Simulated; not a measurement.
# Pd2SnTm, PBE: a self-consistent calculation at fixed positions

Program: an electronic-structure code (development build), plane waves with its own PAW datasets. The cell is a known structure type with other elements put in, at an estimated volume. It was generated, and needn't be a real material.

## Input

Lengths are in Å, energies in eV and positions fractional. Keys for the starting density, mixing and convergence are left out.

```yaml
crystal:
  lattice:
    - [0.0, 3.31471, 3.31471]
    - [3.31471, 0.0, 3.31471]
    - [3.31471, 3.31471, 0.0]
  atoms:
    - { symbol: Pd, position: [0.25, 0.25, 0.25] }
    - { symbol: Pd, position: [0.75, 0.75, 0.75] }
    - { symbol: Sn, position: [0.5, 0.5, 0.5] }
    - { symbol: Tm, position: [0.0, 0.0, 0.0] }
kpoints:
  mp_grid: { grid: [5, 5, 5], shift: [0.0, 0.0, 0.0] }
magnetization:
  spin_polarized: false
scf:
  occupations: { method: fermi_dirac }
  lower_state_search: "off"
hamiltonian:
  pseudopotentials: { kind: paw }
  xc: pbe
basis:
  ecutwfc: 420
```

## Result

- Free energy: -32884.2314 eV per cell, -8221.0578 eV per atom (its zero depends on the PAW datasets)
- Energy extrapolated to zero smearing: -32884.0122 eV per cell
- Valence electrons: 73
- k-points at the start of the run: 10
- Spin: not polarised

Electrons near each atom are the smooth valence density's integral over a sphere (radii in Å: Pd 1.40, Sn 1.40, Tm 1.40). The spheres may overlap, only waves up to 11 Å⁻¹ are summed, and the values aren't ionic charges.

| Atom | Electrons |
|---|---|
| Pd 1 | 17.35 |
| Pd 2 | 17.35 |
| Sn 3 | 12.33 |
| Tm 4 | 21.07 |

Long-wave Fourier components of the smooth valence density, as its integral over the cell times exp(-iG·r), in electrons:

| h k l | d, Å | Re | Im |
|---|---|---|---|
| 0 0 1 | 3.828 | 8.05 | 0.00 |
| 0 1 0 | 3.828 | 8.05 | 0.00 |
| 1 0 0 | 3.828 | 8.05 | 0.00 |
| 1 1 1 | 3.828 | 8.05 | 0.00 |
| 0 1 1 | 3.315 | 0.37 | 0.00 |
| 1 0 1 | 3.315 | 0.37 | 0.00 |
| 1 1 0 | 3.315 | 0.37 | 0.00 |
| 0 1 -1 | 2.344 | 38.0 | 0.00 |
| 1 0 -1 | 2.344 | 38.0 | 0.00 |
| 1 1 2 | 2.344 | 38.0 | 0.00 |
| 1 2 1 | 2.344 | 38.0 | 0.00 |
| 1 -1 0 | 2.344 | 38.0 | 0.00 |
| 2 1 1 | 2.344 | 38.0 | 0.00 |
| 0 1 2 | 1.999 | 6.41 | 0.00 |

This state isn't known to be the ground state.
